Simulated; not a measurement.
# O6TaYBa2, r2SCAN with spin-orbit coupling: a self-consistent calculation at fixed positions

Program: an electronic-structure code (development build), plane waves with its own PAW datasets. The cell matches entry 7117504 of the Crystallography Open Database, at 1.024 times its volume per atom.

## Input

Lengths are in Å, energies in eV and positions fractional. Keys for the starting density, mixing and convergence are left out.

```yaml
crystal:
  lattice:
    - [0.0, 5.931349, 0.0]
    - [5.931349, 0.0, 0.0]
    - [2.965674, 2.965674, -4.2065]
  atoms:
    - { symbol: O, position: [0.278, 0.242, 0.0] }
    - { symbol: O, position: [0.242, 0.722, 0.0] }
    - { symbol: O, position: [0.722, 0.758, 0.0] }
    - { symbol: O, position: [0.758, 0.278, 0.0] }
    - { symbol: Ta, position: [0.5, 0.5, 0.0] }
    - { symbol: O, position: [0.269, 0.269, 0.462] }
    - { symbol: O, position: [0.731, 0.731, 0.538] }
    - { symbol: "Y", position: [0.0, 0.0, 0.0] }
    - { symbol: Ba, position: [0.75, 0.25, 0.5] }
    - { symbol: Ba, position: [0.25, 0.75, 0.5] }
kpoints:
  mp_grid: { grid: [4, 4, 4], shift: [0.0, 0.0, 0.0] }
magnetization:
  noncollinear: true
  spin_orbit: true
scf:
  occupations: { method: fermi_dirac }
hamiltonian:
  pseudopotentials: { kind: paw_fr }
  xc: r2scan
basis:
  ecutwfc: 500
```

## Result

- Free energy: -29107.9350 eV per cell, -2910.7935 eV per atom (its zero depends on the PAW datasets)
- Energy extrapolated to zero smearing: -29107.9350 eV per cell
- Valence electrons: 80
- k-points at the start of the run: 64 (the crystal's symmetry wasn't imposed)
- Spin: spinor wavefunctions, with every site's spin moment under 0.01 μB

Electrons near each atom are the smooth valence density's integral over a sphere (radii in Å: O 0.95, Ta 1.40, Y 1.40, Ba 1.40). The spheres may overlap, only waves up to 11 Å⁻¹ are summed, and the values aren't ionic charges.

| Atom | Electrons |
|---|---|
| O 1 | 5.77 |
| O 2 | 5.77 |
| O 3 | 5.77 |
| O 4 | 5.77 |
| Ta 5 | 11.89 |
| O 6 | 5.79 |
| O 7 | 5.79 |
| Y 8 | 9.22 |
| Ba 9 | 7.36 |
| Ba 10 | 7.36 |

Long-wave Fourier components of the smooth valence density, as its integral over the cell times exp(-iG·r), in electrons:

| h k l | d, Å | Re | Im |
|---|---|---|---|
| 0 1 0 | 4.848 | -4.29 | 0.00 |
| 1 0 0 | 4.848 | -4.29 | 0.00 |
| 0 1 1 | 4.848 | -4.29 | 0.00 |
| 1 0 1 | 4.848 | -4.29 | 0.00 |
| 0 0 1 | 4.207 | 15.8 | 0.00 |
| 1 -1 0 | 4.194 | 15.3 | 0.00 |
| 1 1 1 | 4.194 | 15.3 | 0.00 |
| 1 1 0 | 2.970 | 9.26 | 0.00 |
| 1 -1 1 | 2.970 | 9.26 | 0.00 |
| 1 -1 -1 | 2.970 | 9.26 | 0.00 |
| 1 1 2 | 2.970 | 9.26 | 0.00 |
| 0 2 1 | 2.966 | 9.74 | 0.00 |
| 2 0 1 | 2.966 | 9.74 | 0.00 |
| 0 1 -1 | 2.535 | 0.97 | 0.00 |

This state isn't known to be the ground state.
